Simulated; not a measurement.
# CCl, a composed functional: a self-consistent calculation at fixed positions

Program: an electronic-structure code (development build), plane waves with its own PAW datasets. The system is an isolated atom, molecule or cluster in a periodic box.

## Input

Lengths are in Å, energies in eV and positions fractional. Keys for the starting density, mixing and convergence are left out.

```yaml
crystal:
  lattice:
    - [8.840112, 0.0, 0.0]
    - [0.0, 8.476996, 0.0]
    - [0.0, 0.0, 10.028974]
  atoms:
    - { symbol: C, position: [0.514756189, 0.505328844, 0.574329479], spin: 0.5 }
    - { symbol: Cl, position: [0.485243811, 0.494671156, 0.425670521], spin: 0.5 }
kpoints:
  mp_grid: { grid: [1, 1, 1], shift: [0, 0, 0] }
magnetization:
  spin_polarized: true
scf:
  occupations: { method: gaussian, width: 0.0147 }
hamiltonian:
  pseudopotentials: { kind: paw }
  xc:
    exchange: pbe
    correlation: pbe
    exx: { coeff: 0.271, omega: 0.164 }
basis:
  ecutwfc: 420
```

## Result

- Free energy: -1326.2363 eV per cell, -663.1181 eV per atom (its zero depends on the PAW datasets)
- Valence electrons: 11
- k-points at the start of the run: 1
- Spin: collinear
- Total spin moment of the cell: about 1.0 μB

Electrons near each atom are the smooth valence density's integral over a sphere (radii in Å: C 1.06, Cl 1.28). The spheres may overlap, only waves up to 11 Å⁻¹ are summed, and the values aren't ionic charges. The spin moments are the program's own, from other spheres that don't overlap.

| Atom | Electrons | Spin moment, μB |
|---|---|---|
| C 1 | 3.78 | 0.35 |
| Cl 2 | 6.64 | 0.05 |

Long-wave Fourier components of the smooth valence density, as its integral over the cell times exp(-iG·r), in electrons:

| h k l | d, Å | Re | Im |
|---|---|---|---|
| 0 0 1 | 10.029 | -9.17 | -1.03 |
| 1 0 0 | 8.840 | -10.1 | -0.20 |
| 0 1 0 | 8.477 | -10.1 | -0.07 |
| 1 0 1 | 6.632 | 8.00 | 1.12 |
| 1 0 -1 | 6.632 | 8.80 | -0.76 |
| 0 1 1 | 6.474 | 8.29 | 0.99 |
| 0 1 -1 | 6.474 | 8.59 | -0.86 |
| 1 1 0 | 6.119 | 9.22 | 0.25 |
| 1 -1 0 | 6.119 | 9.30 | 0.12 |
| 1 1 1 | 5.223 | -7.21 | -1.06 |
| 1 1 -1 | 5.223 | -8.22 | 0.62 |
| 1 -1 1 | 5.223 | -7.55 | -0.94 |
| 1 -1 -1 | 5.223 | -8.01 | 0.74 |
| 0 0 2 | 5.014 | 4.96 | 1.58 |

This state isn't known to be the ground state.
